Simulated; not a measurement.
# LaO6N3, PBEsol: a self-consistent calculation at fixed positions

Program: an electronic-structure code (development build), plane waves with its own PAW datasets. The cell matches entry 2203238 of the Crystallography Open Database, at 1.025 times its volume per atom.

## Input

Lengths are in Å, energies in eV and positions fractional. Keys for the starting density, mixing and convergence are left out.

```yaml
crystal:
  lattice:
    - [5.354424, 3.091378, 1.376214]
    - [-5.354424, 3.091378, 1.376214]
    - [0.0, -6.182756, 1.376214]
  atoms:
    - { symbol: La, position: [0.2723, 0.2723, 0.2723] }
    - { symbol: O, position: [0.5591, 0.15312, 0.15308] }
    - { symbol: O, position: [0.15308, 0.5591, 0.15312] }
    - { symbol: O, position: [0.15312, 0.15308, 0.5591] }
    - { symbol: O, position: [0.6049, 0.86067, 0.86063] }
    - { symbol: O, position: [0.86063, 0.6049, 0.86067] }
    - { symbol: O, position: [0.86067, 0.86063, 0.6049] }
    - { symbol: "N", position: [0.4255, 0.88584, 0.88586] }
    - { symbol: "N", position: [0.88586, 0.4255, 0.88584] }
    - { symbol: "N", position: [0.88584, 0.88586, 0.4255] }
kpoints:
  mp_grid: { grid: [5, 5, 5], shift: [0.5, 0.5, 0.5] }
magnetization:
  spin_polarized: false
scf:
  occupations: { method: cold, width: 0.0319 }
  lower_state_search: "off"
hamiltonian:
  pseudopotentials: { kind: paw }
  xc: pbesol
total_charge: -1
basis:
  ecutwfc: 420
```

## Result

- Free energy: -10649.7206 eV per cell, -1064.9721 eV per atom (its zero depends on the PAW datasets)
- Energy extrapolated to zero smearing: -10649.7202 eV per cell
- Valence electrons: 63
- k-points at the start of the run: 23
- Spin: not polarised

Electrons near each atom are the smooth valence density's integral over a sphere (radii in Å: La 1.40, O 0.95, N 1.02). The spheres may overlap, only waves up to 11 Å⁻¹ are summed, and the values aren't ionic charges.

| Atom | Electrons |
|---|---|
| La 1 | 8.21 |
| O 2 | 6.01 |
| O 3 | 6.01 |
| O 4 | 6.01 |
| O 5 | 5.96 |
| O 6 | 5.96 |
| O 7 | 5.96 |
| N 8 | 6.02 |
| N 9 | 6.02 |
| N 10 | 6.02 |

Long-wave Fourier components of the smooth valence density, as its integral over the cell times exp(-iG·r), in electrons:

| h k l | d, Å | Re | Im |
|---|---|---|---|
| 1 -1 0 | 5.354 | 4.97 | 0.00 |
| 0 1 -1 | 5.354 | 4.97 | 0.00 |
| 1 0 -1 | 5.354 | 4.97 | 0.00 |
| 0 0 1 | 3.772 | 4.83 | 2.08 |
| 0 1 0 | 3.772 | 4.83 | 2.08 |
| 1 0 0 | 3.772 | 4.83 | 2.08 |
| 1 1 -2 | 3.091 | -9.70 | 2.96 |
| 1 -2 1 | 3.091 | -9.70 | 2.96 |
| 2 -1 -1 | 3.091 | -9.70 | -2.96 |
| 1 1 -1 | 3.083 | -19.7 | 0.11 |
| 1 -1 1 | 3.083 | -19.7 | 0.11 |
| 1 -1 -1 | 3.083 | -19.7 | -0.11 |
| 2 -2 0 | 2.677 | 14.3 | -0.01 |
| 0 2 -2 | 2.677 | 14.3 | -0.01 |

This state isn't known to be the ground state.
